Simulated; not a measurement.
# VK3O8C, a composed functional +U: a self-consistent calculation at fixed positions

Program: an electronic-structure code (development build), plane waves with its own PAW datasets. The cell is strained, with displaced atoms. It was generated, and needn't be a real material.

## Input

Lengths are in Å, energies in eV and positions fractional. Keys for the starting density, mixing and convergence are left out.

```yaml
crystal:
  lattice:
    - [4.62917407, 4.77275372, -0.05530613]
    - [4.6408879, -4.78409335, 0.01248284]
    - [3.15514463, 0.03046145, -4.85219816]
  atoms:
    - { symbol: V, position: [0.41232978, 0.41477112, 0.78552439] }
    - { symbol: K, position: [0.99659707, 0.00674591, 0.71870415] }
    - { symbol: K, position: [0.77133933, 0.3338815, 0.1567382] }
    - { symbol: K, position: [0.3374452, 0.77591724, 0.14844435] }
    - { symbol: O, position: [0.29279753, 0.3027969, 0.15296613] }
    - { symbol: O, position: [0.65456027, 0.65183131, 0.7391656] }
    - { symbol: O, position: [0.66432398, 0.65802887, 0.34534208] }
    - { symbol: O, position: [0.91967169, 0.92195008, 0.30790496] }
    - { symbol: O, position: [0.44165827, 0.16021634, 0.70530133] }
    - { symbol: O, position: [0.16291854, 0.4417492, 0.70252703] }
    - { symbol: O, position: [0.64930118, 0.23870981, 0.72116931] }
    - { symbol: O, position: [0.23845955, 0.6412026, 0.73914062] }
    - { symbol: C, position: [0.74993466, 0.76618961, 0.44031862] }
kpoints:
  mp_grid: { grid: [3, 3, 4], shift: [0.0, 0.0, 0.0] }
magnetization:
  spin_polarized: false
scf:
  occupations: { method: tetrahedron }
  lower_state_search: "off"
hamiltonian:
  pseudopotentials: { kind: paw }
  xc: { exchange: b88, correlation: lyp }
  hubbard:
    projectors: all-electron-ortho-atomic
    sites: [{ species: V, l: d, u_eff: 4.81 }]
basis:
  ecutwfc: 420
```

## Result

- Free energy: -12352.8600 eV per cell, -950.2200 eV per atom (its zero depends on the PAW datasets)
- Valence electrons: 92
- k-points at the start of the run: 19
- Spin: not polarised

Electrons near each atom are the smooth valence density's integral over a sphere (radii in Å: V 1.40, K 1.40, O 0.95, C 1.06). The spheres may overlap, only waves up to 11 Å⁻¹ are summed, and the values aren't ionic charges.

| Atom | Electrons |
|---|---|
| V 1 | 13.40 |
| K 2 | 7.80 |
| K 3 | 7.83 |
| K 4 | 7.82 |
| O 5 | 5.57 |
| O 6 | 5.76 |
| O 7 | 5.94 |
| O 8 | 5.93 |
| O 9 | 5.63 |
| O 10 | 5.62 |
| O 11 | 5.61 |
| O 12 | 5.61 |
| C 13 | 5.54 |

Eigenvalues of the Hubbard occupation matrices (for one spin):

- V 1 3d: 0.25 0.28 0.34 0.36 0.36

Long-wave Fourier components of the smooth valence density, as its integral over the cell times exp(-iG·r), in electrons:

| h k l | d, Å | Re | Im |
|---|---|---|---|
| 0 1 0 | 6.047 | -13.0 | -3.23 |
| 1 0 0 | 5.990 | -12.8 | -2.48 |
| 1 0 1 | 4.957 | 7.41 | -17.9 |
| 0 1 1 | 4.915 | 6.91 | -16.2 |
| 0 0 1 | 4.837 | -0.46 | 16.7 |
| 1 -1 0 | 4.778 | 18.3 | 1.20 |
| 1 1 1 | 4.438 | -13.1 | 1.79 |
| 1 1 0 | 3.874 | 11.5 | 11.2 |
| 1 -1 1 | 3.424 | -8.14 | 4.82 |
| 1 -1 -1 | 3.375 | -7.13 | -4.21 |
| 2 0 1 | 3.255 | 5.83 | 21.7 |
| 0 2 1 | 3.249 | 7.49 | 21.5 |
| 0 1 -1 | 3.182 | -13.4 | 1.94 |
| 1 0 -1 | 3.154 | -13.2 | 0.37 |

This state isn't known to be the ground state.
